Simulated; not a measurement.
# Pb2Ni3S2, a composed functional: a self-consistent calculation at fixed positions

Program: an electronic-structure code (development build), plane waves with its own PAW datasets. The cell is strained, with displaced atoms. It was generated, and needn't be a real material.

## Input

Lengths are in Å, energies in eV and positions fractional. Keys for the starting density, mixing and convergence are left out.

```yaml
crystal:
  lattice:
    - [2.873867, -1.650523, -4.709952]
    - [0.031015, 3.313718, -4.695436]
    - [2.843389, 1.668739, 4.684847]
  atoms:
    - { symbol: Pb, position: [0.965676, 0.006025, 0.981787] }
    - { symbol: Pb, position: [0.512988, 0.458717, 0.471735] }
    - { symbol: Ni, position: [0.514054, 0.979334, 0.503199] }
    - { symbol: Ni, position: [0.024481, 0.476979, 0.503389] }
    - { symbol: Ni, position: [0.989595, 0.98894, 0.494501] }
    - { symbol: S, position: [0.297271, 0.303527, 0.860575] }
    - { symbol: S, position: [0.715543, 0.767746, 0.159819] }
kpoints:
  mp_grid: { grid: [4, 4, 4], shift: [0.5, 0.0, 0.0] }
magnetization:
  spin_polarized: false
scf:
  occupations: { method: fermi_dirac, width: 0.0117 }
  lower_state_search: "off"
hamiltonian:
  pseudopotentials: { kind: paw }
  xc:
    exchange: { pbe: { weight: 1.0, kappa: 1.173, mu: 0.1305 } }
    correlation: { pbe: { weight: 1.0, beta: 0.0827 } }
basis:
  ecutwfc: 420
```

## Result

- Free energy: -42660.0532 eV per cell, -6094.2933 eV per atom (its zero depends on the PAW datasets)
- Energy extrapolated to zero smearing: -42660.0524 eV per cell
- Valence electrons: 94
- k-points at the start of the run: 32
- Spin: not polarised

Electrons near each atom are the smooth valence density's integral over a sphere (radii in Å: Pb 1.40, Ni 1.38, S 1.32). The spheres may overlap, only waves up to 11 Å⁻¹ are summed, and the values aren't ionic charges.

| Atom | Electrons |
|---|---|
| Pb 1 | 11.92 |
| Pb 2 | 11.92 |
| Ni 3 | 17.57 |
| Ni 4 | 17.50 |
| Ni 5 | 17.69 |
| S 6 | 5.30 |
| S 7 | 5.39 |

Long-wave Fourier components of the smooth valence density, as its integral over the cell times exp(-iG·r), in electrons:

| h k l | d, Å | Re | Im |
|---|---|---|---|
| 1 1 -1 | 4.697 | 13.8 | 0.66 |
| 0 1 0 | 4.689 | 15.3 | -1.98 |
| 0 0 1 | 4.677 | -42.5 | -0.87 |
| 1 0 0 | 4.676 | 13.3 | 3.18 |
| 1 1 0 | 4.075 | -3.36 | 6.82 |
| 1 0 -1 | 4.064 | -3.43 | -1.16 |
| 0 1 -1 | 4.031 | -2.80 | 0.10 |
| 2 1 -1 | 2.880 | 5.23 | -3.48 |
| 0 1 1 | 2.876 | 3.59 | 1.32 |
| 1 2 -1 | 2.873 | 5.00 | -1.78 |
| 1 1 -2 | 2.864 | 3.70 | -2.71 |
| 1 -1 0 | 2.860 | 5.66 | 7.07 |
| 1 0 1 | 2.858 | 3.57 | 2.11 |
| 2 2 -1 | 2.459 | -36.4 | -3.58 |

This state isn't known to be the ground state.
